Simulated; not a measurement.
# F6K2Ir, r2SCAN: a self-consistent calculation at fixed positions

Program: an electronic-structure code (development build), plane waves with its own PAW datasets. The cell matches entry 1531415 of the Crystallography Open Database, at 0.995 times its volume per atom.

## Input

Lengths are in Å, energies in eV and positions fractional. Keys for the starting density, mixing and convergence are left out.

```yaml
crystal:
  lattice:
    - [5.779905, 0.0, 0.0]
    - [-2.889953, 5.005547, 0.0]
    - [0.0, 0.0, 4.643454]
  atoms:
    - { symbol: F, position: [0.1626, 0.8374, 0.226] }
    - { symbol: F, position: [0.1626, 0.3252, 0.226] }
    - { symbol: F, position: [0.6748, 0.8374, 0.226] }
    - { symbol: F, position: [0.8374, 0.1626, 0.774] }
    - { symbol: F, position: [0.3252, 0.1626, 0.774] }
    - { symbol: F, position: [0.8374, 0.6748, 0.774] }
    - { symbol: K, position: [0.3333, 0.6667, 0.7088] }
    - { symbol: K, position: [0.6667, 0.3333, 0.2912] }
    - { symbol: Ir, position: [0.0, 0.0, 0.0] }
kpoints:
  mp_grid: { grid: [4, 4, 4], shift: [0.0, 0.0, 0.0] }
magnetization:
  spin_polarized: false
scf:
  occupations: { method: fermi_dirac }
  lower_state_search: "off"
hamiltonian:
  pseudopotentials: { kind: paw }
  xc: r2scan
basis:
  ecutwfc: 500
```

## Result

- Free energy: -19896.5279 eV per cell, -2210.7253 eV per atom (its zero depends on the PAW datasets)
- Energy extrapolated to zero smearing: -19896.4023 eV per cell
- Valence electrons: 77
- k-points at the start of the run: 24
- Spin: not polarised

Electrons near each atom are the smooth valence density's integral over a sphere (radii in Å: F 0.96, K 1.40, Ir 1.40). The spheres may overlap, only waves up to 11 Å⁻¹ are summed, and the values aren't ionic charges.

| Atom | Electrons |
|---|---|
| F 1 | 6.74 |
| F 2 | 6.74 |
| F 3 | 6.74 |
| F 4 | 6.74 |
| F 5 | 6.74 |
| F 6 | 6.74 |
| K 7 | 7.81 |
| K 8 | 7.81 |
| Ir 9 | 16.58 |

Long-wave Fourier components of the smooth valence density, as its integral over the cell times exp(-iG·r), in electrons:

| h k l | d, Å | Re | Im |
|---|---|---|---|
| 0 1 0 | 5.005 | 14.1 | 0.00 |
| 1 0 0 | 5.005 | 14.1 | 0.00 |
| 1 -1 0 | 5.005 | 14.1 | 0.00 |
| 0 0 1 | 4.644 | 15.3 | 0.00 |
| 0 1 1 | 3.404 | 13.2 | 0.00 |
| 0 1 -1 | 3.404 | 13.2 | 0.00 |
| 1 0 1 | 3.404 | 13.2 | 0.00 |
| 1 0 -1 | 3.404 | 13.2 | 0.00 |
| 1 -1 1 | 3.404 | 13.2 | 0.00 |
| 1 -1 -1 | 3.404 | 13.2 | 0.00 |
| 1 1 0 | 2.890 | 8.42 | 0.00 |
| 1 -2 0 | 2.890 | 8.42 | 0.00 |
| 2 -1 0 | 2.890 | 8.42 | 0.00 |
| 0 2 0 | 2.503 | -10.8 | 0.00 |

This state isn't known to be the ground state.
